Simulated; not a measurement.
# Yb2Cu2Si2, PBE: a self-consistent calculation at fixed positions

Program: an electronic-structure code (development build), plane waves with its own PAW datasets. The cell is strained, with displaced atoms. It was generated, and needn't be a real material.

## Input

Lengths are in Å, energies in eV and positions fractional. Keys for the starting density, mixing and convergence are left out.

```yaml
crystal:
  lattice:
    - [2.081662, 3.532311, -0.013709]
    - [-1.966619, 3.465891, -0.028376]
    - [0.025392, -0.042065, 6.922535]
  atoms:
    - { symbol: Yb, position: [0.020579, 0.001778, 0.993739], spin: 1.0 }
    - { symbol: Yb, position: [0.986989, 0.005526, 0.505246], spin: 1.0 }
    - { symbol: Cu, position: [0.357039, 0.331837, 0.259193], spin: 1.0 }
    - { symbol: Cu, position: [0.647661, 0.671607, 0.748402], spin: 1.0 }
    - { symbol: Si, position: [0.324692, 0.329547, 0.745511], spin: 0.0 }
    - { symbol: Si, position: [0.654108, 0.671022, 0.242339], spin: 0.0 }
kpoints:
  mp_grid: { grid: [5, 5, 3], shift: [0.5, 0.0, 0.5] }
magnetization:
  spin_polarized: true
scf:
  occupations: { method: methfessel_paxton, width: 0.0245 }
hamiltonian:
  pseudopotentials: { kind: paw }
  xc: pbe
basis:
  ecutwfc: 420
```

## Result

- Free energy: -42114.3268 eV per cell, -7019.0545 eV per atom (its zero depends on the PAW datasets)
- Energy extrapolated to zero smearing: -42114.3267 eV per cell
- Valence electrons: 94
- k-points at the start of the run: 38
- Spin: collinear
- Total spin moment of the cell: about 0.1 μB

Electrons near each atom are the smooth valence density's integral over a sphere (radii in Å: Yb 1.40, Cu 1.40, Si 1.40). The spheres may overlap, only waves up to 11 Å⁻¹ are summed, and the values aren't ionic charges. The spin moments are the program's own, from other spheres that don't overlap.

| Atom | Electrons | Spin moment, μB |
|---|---|---|
| Yb 1 | 22.19 | 0.01 |
| Yb 2 | 22.18 | 0.02 |
| Cu 3 | 18.94 | 0.00 |
| Cu 4 | 18.97 | 0.00 |
| Si 5 | 3.67 | 0.00 |
| Si 6 | 3.65 | 0.00 |

Long-wave Fourier components of the smooth valence density, as its integral over the cell times exp(-iG·r), in electrons:

| h k l | d, Å | Re | Im |
|---|---|---|---|
| 0 0 1 | 6.922 | -1.16 | 1.62 |
| 1 0 0 | 3.554 | 15.0 | -0.70 |
| 1 1 0 | 3.498 | 21.5 | -1.47 |
| 0 0 2 | 3.461 | 1.51 | 1.45 |
| 0 1 0 | 3.454 | 19.1 | -0.65 |
| 1 0 1 | 3.162 | -20.8 | -1.21 |
| 1 0 -1 | 3.161 | 21.8 | -4.63 |
| 1 1 -1 | 3.137 | -24.9 | -4.26 |
| 1 1 1 | 3.106 | 25.3 | -3.53 |
| 0 1 -1 | 3.106 | 24.2 | -0.38 |
| 0 1 1 | 3.075 | -23.2 | 2.56 |
| 1 0 2 | 2.480 | 46.8 | -1.49 |
| 1 0 -2 | 2.479 | 43.5 | -0.38 |
| 1 1 -2 | 2.475 | 41.0 | -1.24 |

This state isn't known to be the ground state.
